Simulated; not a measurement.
# O8La4AuLi, PBE: a self-consistent calculation at fixed positions

Program: an electronic-structure code (development build), plane waves with its own PAW datasets. The cell is disordered. It was generated, and needn't be a real material.

## Input

Lengths are in Å, energies in eV and positions fractional. Keys for the starting density, mixing and convergence are left out.

```yaml
crystal:
  lattice:
    - [6.626327, -0.510008, 1.367015]
    - [-0.107369, 6.841445, 0.03069]
    - [0.038167, 0.546439, 4.664749]
  atoms:
    - { symbol: O, position: [0.692171, 0.549119, 0.064096] }
    - { symbol: O, position: [0.866859, 0.560932, 0.269363] }
    - { symbol: O, position: [0.241939, 0.02953, 0.777746] }
    - { symbol: O, position: [0.866823, 0.062931, 0.065782] }
    - { symbol: La, position: [0.534844, 0.483636, 0.63661] }
    - { symbol: La, position: [0.029982, 0.498397, 0.764825] }
    - { symbol: La, position: [0.210483, 0.213499, 0.264509] }
    - { symbol: La, position: [0.623601, 0.012762, 0.561916] }
    - { symbol: Au, position: [0.454713, 0.725149, 0.11905] }
    - { symbol: O, position: [0.865308, 0.325631, 0.412566] }
    - { symbol: O, position: [0.261478, 0.859459, 0.445019] }
    - { symbol: O, position: [0.506008, 0.033383, 0.09154] }
    - { symbol: O, position: [0.319399, 0.75789, 0.755738] }
    - { symbol: Li, position: [0.979381, 0.828648, 0.352472] }
kpoints:
  mp_grid: { grid: [3, 3, 4], shift: [0.0, 0.0, 0.0] }
magnetization:
  spin_polarized: false
scf:
  occupations: { method: fermi_dirac }
  lower_state_search: "off"
hamiltonian:
  pseudopotentials: { kind: paw }
  xc: pbe
basis:
  ecutwfc: 420
```

## Result

- Free energy: -42886.7870 eV per cell, -3063.3419 eV per atom (its zero depends on the PAW datasets)
- Energy extrapolated to zero smearing: -42886.6465 eV per cell
- Valence electrons: 114
- k-points at the start of the run: 19
- Spin: not polarised

Electrons near each atom are the smooth valence density's integral over a sphere (radii in Å: O 0.95, La 1.40, Au 1.40, Li 1.40). The spheres may overlap, only waves up to 11 Å⁻¹ are summed, and the values aren't ionic charges.

| Atom | Electrons |
|---|---|
| O 1 | 5.62 |
| O 2 | 5.58 |
| O 3 | 5.45 |
| O 4 | 5.45 |
| La 5 | 8.39 |
| La 6 | 8.27 |
| La 7 | 8.28 |
| La 8 | 8.29 |
| Au 9 | 18.19 |
| O 10 | 5.60 |
| O 11 | 5.57 |
| O 12 | 5.63 |
| O 13 | 5.63 |
| Li 14 | 3.07 |

Long-wave Fourier components of the smooth valence density, as the integral over the cell of the density times exp(-iG·r), in electrons:

| h k l | d, Å | Re | Im |
|---|---|---|---|
| 0 1 0 | 6.746 | -0.78 | 13.3 |
| 1 0 0 | 6.603 | -16.6 | -4.79 |
| 1 -1 0 | 5.021 | -14.5 | 7.68 |
| 0 0 1 | 4.556 | 4.59 | -10.9 |
| 1 1 0 | 4.465 | 2.12 | -29.3 |
| 1 0 1 | 4.189 | -1.46 | 1.77 |
| 0 1 1 | 4.052 | 2.17 | 7.57 |
| 1 1 1 | 3.652 | -10.3 | -4.05 |
| 0 1 -1 | 3.549 | -1.67 | 9.21 |
| 1 -1 1 | 3.472 | 10.5 | 5.46 |
| 1 0 -1 | 3.425 | -16.8 | 0.22 |
| 0 2 0 | 3.373 | 8.01 | -8.79 |
| 2 0 0 | 3.302 | 4.40 | 10.9 |
| 1 -1 -1 | 3.284 | 1.17 | 13.9 |

This state isn't known to be the ground state.
